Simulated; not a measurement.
# AuZr, PBE: a self-consistent calculation at fixed positions

Program: an electronic-structure code (development build), plane waves with its own PAW datasets. The cell is a known structure type with other elements put in, then strained and with its atoms displaced. It was generated, and needn't be a real material.

## Input

Lengths are in Å, energies in eV and positions fractional. Keys for the starting density, mixing and convergence are left out.

```yaml
crystal:
  lattice:
    - [3.337614, -0.076745, 0.018933]
    - [-0.076745, 3.241851, -0.020097]
    - [0.018933, -0.020097, 3.325093]
  atoms:
    - { symbol: Au, position: [0.495733, 0.495195, 0.496841] }
    - { symbol: Zr, position: [0.99313, 0.000976, 0.018911] }
kpoints:
  mp_grid: { grid: [5, 6, 5], shift: [0.5, 0.5, 0.0] }
magnetization:
  spin_polarized: false
scf:
  occupations: { method: fermi_dirac }
  lower_state_search: "off"
hamiltonian:
  pseudopotentials: { kind: paw }
  xc: pbe
basis:
  ecutwfc: 420
```

## Result

- Free energy: -17333.8765 eV per cell, -8666.9383 eV per atom (its zero depends on the PAW datasets)
- Energy extrapolated to zero smearing: -17333.8377 eV per cell
- Valence electrons: 31
- k-points at the start of the run: 75
- Spin: not polarised

Electrons near each atom are the smooth valence density's integral over a sphere (radii in Å: Au 1.40, Zr 1.40). The spheres may overlap, only waves up to 11 Å⁻¹ are summed, and the values aren't ionic charges.

| Atom | Electrons |
|---|---|
| Au 1 | 18.13 |
| Zr 2 | 10.16 |

Long-wave Fourier components of the smooth valence density, as its integral over the cell times exp(-iG·r), in electrons:

| h k l | d, Å | Re | Im |
|---|---|---|---|
| 1 0 0 | 3.335 | -6.10 | -0.05 |
| 0 0 1 | 3.325 | -6.15 | -1.06 |
| 0 1 0 | 3.239 | -6.05 | -0.42 |
| 1 -1 0 | 2.379 | 13.3 | 0.18 |
| 1 0 1 | 2.368 | 13.2 | 0.10 |
| 1 0 -1 | 2.342 | 13.0 | 0.73 |
| 0 1 -1 | 2.334 | 13.0 | 0.56 |
| 0 1 1 | 2.306 | 12.7 | -0.07 |
| 1 1 0 | 2.271 | 12.5 | 0.63 |
| 1 -1 1 | 1.950 | -3.66 | -0.32 |
| 1 -1 -1 | 1.920 | -3.59 | 0.64 |
| 1 1 -1 | 1.876 | -3.44 | 0.20 |
| 1 1 1 | 1.875 | -3.40 | -0.70 |
| 2 0 0 | 1.667 | 6.93 | 0.44 |

This state isn't known to be the ground state.
